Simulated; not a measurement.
# Co4Ge4Nd4, a composed functional: a self-consistent calculation at fixed positions

Program: an electronic-structure code (development build), plane waves with its own PAW datasets. The cell is a crystal's, with a point defect. It was generated, and needn't be a real material.

## Input

Lengths are in Å, energies in eV and positions fractional. Keys for the starting density, mixing and convergence are left out.

```yaml
crystal:
  lattice:
    - [4.14851, 0.014683, -6.799938]
    - [0.025217, 4.207264, 0.006428]
    - [4.161185, 0.035752, 6.807672]
  atoms:
    - { symbol: Co, position: [0.038765, 0.491235, 0.88964] }
    - { symbol: Ge, position: [0.589745, 0.512357, 0.38782] }
    - { symbol: Ge, position: [0.16823, 0.93372, 0.35178] }
    - { symbol: Ge, position: [0.639217, 0.952585, 0.847033] }
    - { symbol: Nd, position: [0.355027, 0.530062, 0.643875] }
    - { symbol: Nd, position: [0.811129, 0.526465, 0.118811] }
    - { symbol: Nd, position: [0.397354, 0.988766, 0.107427] }
    - { symbol: Nd, position: [0.886464, 0.003788, 0.593177] }
    - { symbol: Co, position: [0.974548, 0.988823, 0.972055] }
    - { symbol: Ge, position: [0.494597, 0.04429, 0.498848] }
    - { symbol: Co, position: [0.262172, 0.525683, 0.239439] }
    - { symbol: Co, position: [0.759914, 0.50223, 0.749008] }
kpoints:
  mp_grid: { grid: [3, 4, 3], shift: [0.5, 0.0, 0.0] }
magnetization:
  spin_polarized: false
scf:
  occupations: { method: gaussian, width: 0.0925 }
  lower_state_search: "off"
hamiltonian:
  pseudopotentials: { kind: paw }
  xc:
    exchange: { pbe: { weight: 1.0, kappa: 1.183, mu: 0.2703 } }
    correlation: lda
basis:
  ecutwfc: 420
```

## Result

- Free energy: -67995.5343 eV per cell, -5666.2945 eV per atom (its zero depends on the PAW datasets)
- Energy extrapolated to zero smearing: -67995.3889 eV per cell
- Valence electrons: 180
- k-points at the start of the run: 19
- Spin: not polarised

Electrons near each atom are the smooth valence density's integral over a sphere (radii in Å: Co 1.39, Ge 1.40, Nd 1.40). The spheres may overlap, only waves up to 11 Å⁻¹ are summed, and the values aren't ionic charges.

| Atom | Electrons |
|---|---|
| Co 1 | 17.16 |
| Ge 2 | 13.39 |
| Ge 3 | 13.34 |
| Ge 4 | 13.41 |
| Nd 5 | 11.76 |
| Nd 6 | 11.72 |
| Nd 7 | 11.70 |
| Nd 8 | 11.69 |
| Co 9 | 16.84 |
| Ge 10 | 13.48 |
| Co 11 | 16.99 |
| Co 12 | 17.31 |

Long-wave Fourier components of the smooth valence density, as the integral over the cell of the density times exp(-iG·r), in electrons:

| h k l | d, Å | Re | Im |
|---|---|---|---|
| 0 0 1 | 7.097 | 6.77 | 5.24 |
| 1 0 0 | 7.086 | 1.99 | 6.11 |
| 1 0 -1 | 6.804 | 69.4 | -4.57 |
| 0 1 0 | 4.207 | -7.71 | 12.3 |
| 1 0 1 | 4.155 | -3.15 | 17.7 |
| 1 0 -2 | 3.984 | 9.04 | -5.18 |
| 2 0 -1 | 3.978 | 10.7 | -7.71 |
| 0 1 1 | 3.638 | 2.56 | 2.03 |
| 1 1 0 | 3.631 | 1.96 | -0.69 |
| 1 -1 0 | 3.604 | -3.94 | -3.36 |
| 0 1 -1 | 3.600 | -5.30 | 3.33 |
| 1 -1 -1 | 3.583 | 1.51 | 10.5 |
| 1 1 -1 | 3.573 | -16.1 | 14.3 |
| 0 0 2 | 3.549 | -2.74 | 16.3 |

This state isn't known to be the ground state. Spin polarisation was switched off, and a magnetic state may lie much lower.
